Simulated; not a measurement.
# Ca2Au6Ag8, r2SCAN: a self-consistent calculation at fixed positions

Program: an electronic-structure code (development build), plane waves with its own PAW datasets. The cell is a known structure type with other elements put in, at an estimated volume. It was generated, and needn't be a real material.

## Input

Lengths are in Å, energies in eV and positions fractional. Keys for the starting density, mixing and convergence are left out.

```yaml
crystal:
  lattice:
    - [6.675721, 0.0, 0.0]
    - [0.0, 6.675721, 0.0]
    - [0.0, 0.0, 6.675721]
  atoms:
    - { symbol: Ca, position: [0.0, 0.0, 0.0] }
    - { symbol: Ca, position: [0.5, 0.5, 0.5] }
    - { symbol: Au, position: [0.25, 0.0, 0.5] }
    - { symbol: Au, position: [0.5, 0.75, 0.0] }
    - { symbol: Au, position: [0.75, 0.0, 0.5] }
    - { symbol: Au, position: [0.5, 0.25, 0.0] }
    - { symbol: Au, position: [0.0, 0.5, 0.75] }
    - { symbol: Au, position: [0.0, 0.5, 0.25] }
    - { symbol: Ag, position: [0.25, 0.25, 0.25] }
    - { symbol: Ag, position: [0.25, 0.75, 0.75] }
    - { symbol: Ag, position: [0.75, 0.75, 0.25] }
    - { symbol: Ag, position: [0.75, 0.25, 0.75] }
    - { symbol: Ag, position: [0.75, 0.75, 0.75] }
    - { symbol: Ag, position: [0.75, 0.25, 0.25] }
    - { symbol: Ag, position: [0.25, 0.25, 0.75] }
    - { symbol: Ag, position: [0.25, 0.75, 0.25] }
kpoints:
  mp_grid: { grid: [3, 3, 3], shift: [0.5, 0.5, 0.5] }
magnetization:
  spin_polarized: false
scf:
  occupations: { method: cold, width: 0.0877 }
  lower_state_search: "off"
hamiltonian:
  pseudopotentials: { kind: paw }
  xc: r2scan
basis:
  ecutwfc: 500
```

## Result

- Free energy: -143440.7198 eV per cell, -8965.0450 eV per atom (its zero depends on the PAW datasets)
- Energy extrapolated to zero smearing: -143440.7106 eV per cell
- Valence electrons: 286
- k-points at the start of the run: 4
- Spin: not polarised

Electrons near each atom are the smooth valence density's integral over a sphere (radii in Å: Ca 1.40, Au 1.40, Ag 1.40). The spheres may overlap, only waves up to 11 Å⁻¹ are summed, and the values aren't ionic charges.

| Atom | Electrons |
|---|---|
| Ca 1 | 8.53 |
| Ca 2 | 8.53 |
| Au 3 | 18.39 |
| Au 4 | 18.39 |
| Au 5 | 18.39 |
| Au 6 | 18.39 |
| Au 7 | 18.39 |
| Au 8 | 18.39 |
| Ag 9 | 18.66 |
| Ag 10 | 18.66 |
| Ag 11 | 18.66 |
| Ag 12 | 18.66 |
| Ag 13 | 18.66 |
| Ag 14 | 18.66 |
| Ag 15 | 18.66 |
| Ag 16 | 18.66 |

Long-wave Fourier components of the smooth valence density, as its integral over the cell times exp(-iG·r), in electrons:

| h k l | d, Å | Re | Im |
|---|---|---|---|
| 0 1 1 | 4.720 | -16.2 | 0.00 |
| 0 1 -1 | 4.720 | -16.2 | 0.00 |
| 1 0 1 | 4.720 | -16.2 | 0.00 |
| 1 0 -1 | 4.720 | -16.2 | 0.00 |
| 1 1 0 | 4.720 | -16.2 | 0.00 |
| 1 -1 0 | 4.720 | -16.2 | 0.00 |
| 0 0 2 | 3.338 | -70.6 | 0.00 |
| 0 2 0 | 3.338 | -70.6 | 0.00 |
| 2 0 0 | 3.338 | -70.6 | 0.00 |
| 0 1 2 | 2.986 | 46.7 | 0.00 |
| 0 1 -2 | 2.986 | 46.7 | 0.00 |
| 0 2 1 | 2.986 | -46.7 | 0.00 |
| 0 2 -1 | 2.986 | -46.7 | 0.00 |
| 1 0 2 | 2.986 | -46.7 | 0.00 |

This state isn't known to be the ground state.
